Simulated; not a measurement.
# Sn4Ga2Nb10, a composed functional: a self-consistent calculation at fixed positions

Program: an electronic-structure code (development build), plane waves with its own PAW datasets. The cell is disordered. It was generated, and needn't be a real material.

## Input

Lengths are in Å, energies in eV and positions fractional. Keys for the starting density, mixing and convergence are left out.

```yaml
crystal:
  lattice:
    - [6.513005, -0.908682, -0.596984]
    - [-0.348919, 7.327661, 1.240505]
    - [-0.025522, 0.092294, 6.946799]
  atoms:
    - { symbol: Sn, position: [0.016628, 0.456428, 0.063848] }
    - { symbol: Sn, position: [0.987075, 0.078528, 0.592862] }
    - { symbol: Sn, position: [0.463785, 0.591571, 0.880077] }
    - { symbol: Sn, position: [0.230606, 0.231381, 0.966286] }
    - { symbol: Ga, position: [0.740517, 0.365053, 0.372187] }
    - { symbol: Ga, position: [0.369794, 0.794275, 0.492218] }
    - { symbol: Nb, position: [0.097037, 0.597185, 0.693502] }
    - { symbol: Nb, position: [0.327053, 0.343596, 0.584249] }
    - { symbol: Nb, position: [0.617958, 0.959129, 0.73802] }
    - { symbol: Nb, position: [0.484616, 0.083442, 0.25421] }
    - { symbol: Nb, position: [0.462928, 0.612827, 0.245496] }
    - { symbol: Nb, position: [0.911232, 0.092822, 0.202625] }
    - { symbol: Nb, position: [0.265306, 0.868412, 0.962972] }
    - { symbol: Nb, position: [0.840224, 0.756373, 0.047556] }
    - { symbol: Nb, position: [0.699296, 0.612064, 0.592244] }
    - { symbol: Nb, position: [0.646336, 0.290453, 0.898987] }
kpoints:
  mp_grid: { grid: [3, 3, 3], shift: [0.5, 0.0, 0.0] }
magnetization:
  spin_polarized: false
scf:
  occupations: { method: methfessel_paxton, width: 0.0628 }
  lower_state_search: "off"
hamiltonian:
  pseudopotentials: { kind: paw }
  xc: { exchange: rpbe, correlation: pbe }
basis:
  ecutwfc: 420
```

## Result

- Free energy: -77287.4254 eV per cell, -4830.4641 eV per atom (its zero depends on the PAW datasets)
- Energy extrapolated to zero smearing: -77287.4246 eV per cell
- Valence electrons: 212
- k-points at the start of the run: 14
- Spin: not polarised

Electrons near each atom are the smooth valence density's integral over a sphere (radii in Å: Sn 1.40, Ga 1.40, Nb 1.40). The spheres may overlap, only waves up to 11 Å⁻¹ are summed, and the values aren't ionic charges.

| Atom | Electrons |
|---|---|
| Sn 1 | 12.71 |
| Sn 2 | 12.43 |
| Sn 3 | 12.95 |
| Sn 4 | 12.73 |
| Ga 5 | 12.08 |
| Ga 6 | 12.51 |
| Nb 7 | 11.56 |
| Nb 8 | 11.40 |
| Nb 9 | 11.46 |
| Nb 10 | 11.40 |
| Nb 11 | 11.50 |
| Nb 12 | 11.41 |
| Nb 13 | 11.38 |
| Nb 14 | 11.34 |
| Nb 15 | 11.54 |
| Nb 16 | 11.45 |

Long-wave Fourier components of the smooth valence density, as its integral over the cell times exp(-iG·r), in electrons:

| h k l | d, Å | Re | Im |
|---|---|---|---|
| 0 1 0 | 7.194 | -12.0 | -0.78 |
| 0 0 1 | 6.821 | 12.2 | 10.2 |
| 1 0 0 | 6.461 | -17.0 | -0.62 |
| 0 1 1 | 5.416 | -11.0 | -8.37 |
| 1 -1 0 | 5.316 | -0.36 | 12.5 |
| 1 0 -1 | 4.845 | -1.92 | -4.41 |
| 1 -1 -1 | 4.598 | 3.22 | -13.9 |
| 0 1 -1 | 4.586 | 8.07 | 2.74 |
| 1 0 1 | 4.551 | 18.5 | -8.35 |
| 1 1 0 | 4.421 | 9.86 | -13.9 |
| 1 -1 1 | 3.879 | -2.43 | 2.74 |
| 1 1 1 | 3.813 | -25.2 | 1.03 |
| 1 1 -1 | 3.614 | -2.85 | 14.9 |
| 0 2 0 | 3.597 | -1.14 | -12.6 |

This state isn't known to be the ground state.
